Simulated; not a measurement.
# Mn2P2S2, r2SCAN: a self-consistent calculation at fixed positions

Program: an electronic-structure code (development build), plane waves with its own PAW datasets. The cell is a known structure type with other elements put in, at an estimated volume. It was generated, and needn't be a real material.

## Input

Lengths are in Å, energies in eV and positions fractional. Keys for the starting density, mixing and convergence are left out.

```yaml
crystal:
  lattice:
    - [4.63039308, 0.0, 0.0]
    - [0.0, 5.56521388, 0.0]
    - [-0.01183162, 0.0, 3.38858188]
  atoms:
    - { symbol: Mn, position: [0.24824, 0.0, 0.2448] }
    - { symbol: Mn, position: [0.75176, 0.5, 0.7552] }
    - { symbol: P, position: [0.04766, 0.37149, 0.25547] }
    - { symbol: P, position: [0.95234, 0.87149, 0.74453] }
    - { symbol: S, position: [0.44104, 0.62236, 0.24239] }
    - { symbol: S, position: [0.55896, 0.12236, 0.75761] }
kpoints:
  mp_grid: { grid: [4, 3, 5], shift: [0.5, 0.0, 0.0] }
magnetization:
  spin_polarized: false
scf:
  occupations: { method: cold, width: 0.0636 }
  lower_state_search: "off"
hamiltonian:
  pseudopotentials: { kind: paw }
  xc: r2scan
basis:
  ecutwfc: 500
```

## Result

- Free energy: -11139.2368 eV per cell, -1856.5395 eV per atom (its zero depends on the PAW datasets)
- Energy extrapolated to zero smearing: -11139.2362 eV per cell
- Valence electrons: 52
- k-points at the start of the run: 20
- Spin: not polarised

Electrons near each atom are the smooth valence density's integral over a sphere (radii in Å: Mn 1.40, P 1.39, S 1.32). The spheres may overlap, only waves up to 11 Å⁻¹ are summed, and the values aren't ionic charges.

| Atom | Electrons |
|---|---|
| Mn 1 | 15.19 |
| Mn 2 | 15.19 |
| P 3 | 4.78 |
| P 4 | 4.78 |
| S 5 | 5.54 |
| S 6 | 5.54 |

Long-wave Fourier components of the smooth valence density, as its integral over the cell times exp(-iG·r), in electrons:

| h k l | d, Å | Re | Im |
|---|---|---|---|
| 1 0 0 | 4.630 | -1.29 | 0.00 |
| 1 1 0 | 3.559 | 0.60 | -20.2 |
| 1 -1 0 | 3.559 | -0.60 | -20.2 |
| 0 0 1 | 3.389 | 0.89 | 0.00 |
| 0 1 1 | 2.894 | 1.03 | -14.8 |
| 0 1 -1 | 2.894 | -1.03 | 14.8 |
| 0 2 0 | 2.783 | 19.7 | -1.60 |
| 1 0 -1 | 2.739 | 21.8 | 0.00 |
| 1 0 1 | 2.730 | -22.3 | 0.00 |
| 1 1 -1 | 2.458 | 3.58 | 0.66 |
| 1 -1 -1 | 2.458 | -3.58 | 0.66 |
| 1 1 1 | 2.451 | -3.44 | -1.80 |
| 1 -1 1 | 2.451 | 3.44 | -1.80 |
| 1 2 0 | 2.385 | 0.07 | 4.50 |

This state isn't known to be the ground state.
